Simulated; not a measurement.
# Au3In3Nd3, PBE: a self-consistent calculation at fixed positions

Program: an electronic-structure code (development build), plane waves with its own PAW datasets. The cell matches entry 1510191 of the Crystallography Open Database, at 1.011 times its volume per atom.

## Input

Lengths are in Å, energies in eV and positions fractional. Keys for the starting density, mixing and convergence are left out.

```yaml
crystal:
  lattice:
    - [3.873753, 6.709537, 0.0]
    - [-3.873753, 6.709537, 0.0]
    - [0.0, 0.0, 4.13923]
  atoms:
    - { symbol: Au, position: [0.0, 0.0, 0.5] }
    - { symbol: Au, position: [0.3333, 0.3334, 0.0] }
    - { symbol: Au, position: [0.6667, 0.6666, 0.0] }
    - { symbol: In, position: [0.245, 0.755, 0.0] }
    - { symbol: In, position: [0.755, 0.0, 0.0] }
    - { symbol: In, position: [0.0, 0.245, 0.0] }
    - { symbol: Nd, position: [0.585, 0.415, 0.5] }
    - { symbol: Nd, position: [0.415, 0.0, 0.5] }
    - { symbol: Nd, position: [0.0, 0.585, 0.5] }
kpoints:
  mp_grid: { grid: [3, 3, 4], shift: [0.0, 0.0, 0.5] }
magnetization:
  spin_polarized: false
scf:
  occupations: { method: fermi_dirac }
  lower_state_search: "off"
hamiltonian:
  pseudopotentials: { kind: paw }
  xc: pbe
basis:
  ecutwfc: 420
```

## Result

- Free energy: -78235.9909 eV per cell, -8692.8879 eV per atom (its zero depends on the PAW datasets)
- Energy extrapolated to zero smearing: -78235.0294 eV per cell
- Valence electrons: 138
- k-points at the start of the run: 8
- Spin: not polarised

Electrons near each atom are the smooth valence density's integral over a sphere (radii in Å: Au 1.40, In 1.40, Nd 1.40). The spheres may overlap, only waves up to 11 Å⁻¹ are summed, and the values aren't ionic charges.

| Atom | Electrons |
|---|---|
| Au 1 | 17.99 |
| Au 2 | 17.91 |
| Au 3 | 17.91 |
| In 4 | 11.54 |
| In 5 | 11.55 |
| In 6 | 11.54 |
| Nd 7 | 11.52 |
| Nd 8 | 11.52 |
| Nd 9 | 11.52 |

Long-wave Fourier components of the smooth valence density, as its integral over the cell times exp(-iG·r), in electrons:

| h k l | d, Å | Re | Im |
|---|---|---|---|
| 0 1 0 | 6.710 | 3.71 | 0.00 |
| 1 0 0 | 6.710 | 3.73 | 0.00 |
| 1 1 0 | 6.710 | 3.73 | 0.00 |
| 0 0 1 | 4.139 | 16.1 | 0.00 |
| 1 2 0 | 3.874 | 23.1 | 1.55 |
| 1 -1 0 | 3.874 | 23.1 | 1.55 |
| 2 1 0 | 3.874 | 23.1 | -1.55 |
| 0 1 1 | 3.523 | -11.8 | 0.00 |
| 0 1 -1 | 3.523 | -11.8 | 0.00 |
| 1 0 1 | 3.523 | -11.8 | 0.00 |
| 1 0 -1 | 3.523 | -11.8 | 0.00 |
| 1 1 1 | 3.523 | -11.8 | 0.00 |
| 1 1 -1 | 3.523 | -11.8 | 0.00 |
| 0 2 0 | 3.355 | 6.28 | 0.00 |

This state isn't known to be the ground state.
